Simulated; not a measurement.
# NiBrCl, a composed functional: a self-consistent calculation at fixed positions

Program: an electronic-structure code (development build), plane waves with its own PAW datasets. The system is an isolated atom, molecule or cluster in a periodic box.

## Input

Lengths are in Å, energies in eV and positions fractional. Keys for the starting density, mixing and convergence are left out.

```yaml
crystal:
  lattice:
    - [13.63591, 0.0, 0.0]
    - [0.0, 12.839573, 0.0]
    - [0.0, 0.0, 16.042242]
  atoms:
    - { symbol: Ni, position: [0.498251061, 0.495318352, 0.490188159], spin: 2 }
    - { symbol: Br, position: [0.568125869, 0.54134012, 0.632906863] }
    - { symbol: Cl, position: [0.431874131, 0.45865988, 0.367093137] }
kpoints:
  mp_grid: { grid: [1, 1, 1], shift: [0.0, 0.0, 0.0] }
magnetization:
  spin_polarized: true
scf:
  occupations: { method: gaussian, width: 0.0642 }
hamiltonian:
  pseudopotentials: { kind: paw }
  xc: { exchange: { pbe: 0.58, slater: 0.42 }, correlation: pbesol }
basis:
  ecutwfc: 420
```

## Result

- Free energy: -9597.6806 eV per cell, -3199.2269 eV per atom (its zero depends on the PAW datasets)
- Energy extrapolated to zero smearing: -9597.6806 eV per cell
- Valence electrons: 32
- k-points at the start of the run: 1
- Spin: collinear
- Total spin moment of the cell: about 2.0 μB

Electrons near each atom are the smooth valence density's integral over a sphere (radii in Å: Ni 1.38, Br 1.40, Cl 1.28). The spheres may overlap, only waves up to 11 Å⁻¹ are summed, and the values aren't ionic charges. The spin moments are the program's own, from other spheres that don't overlap.

| Atom | Electrons | Spin moment, μB |
|---|---|---|
| Ni 1 | 16.94 | 1.38 |
| Br 2 | 5.90 | 0.22 |
| Cl 3 | 6.08 | 0.18 |

Long-wave Fourier components of the smooth valence density, as its integral over the cell times exp(-iG·r), in electrons:

| h k l | d, Å | Re | Im |
|---|---|---|---|
| 0 0 1 | 16.042 | -26.8 | -1.13 |
| 1 0 0 | 13.636 | -29.9 | -0.23 |
| 0 1 0 | 12.840 | -30.6 | -0.54 |
| 1 0 1 | 10.390 | 21.2 | 1.37 |
| 1 0 -1 | 10.390 | 29.4 | -0.93 |
| 0 1 1 | 10.024 | 23.2 | 1.68 |
| 0 1 -1 | 10.024 | 28.3 | -0.63 |
| 1 1 0 | 9.348 | 27.2 | 0.79 |
| 1 -1 0 | 9.348 | 30.0 | -0.29 |
| 1 1 1 | 8.077 | -17.5 | -1.91 |
| 1 1 -1 | 8.077 | -29.5 | 0.39 |
| 1 -1 1 | 8.077 | -23.8 | -0.90 |
| 1 -1 -1 | 8.077 | -26.9 | 1.47 |
| 0 0 2 | 8.021 | 15.6 | 2.26 |

This state isn't known to be the ground state.
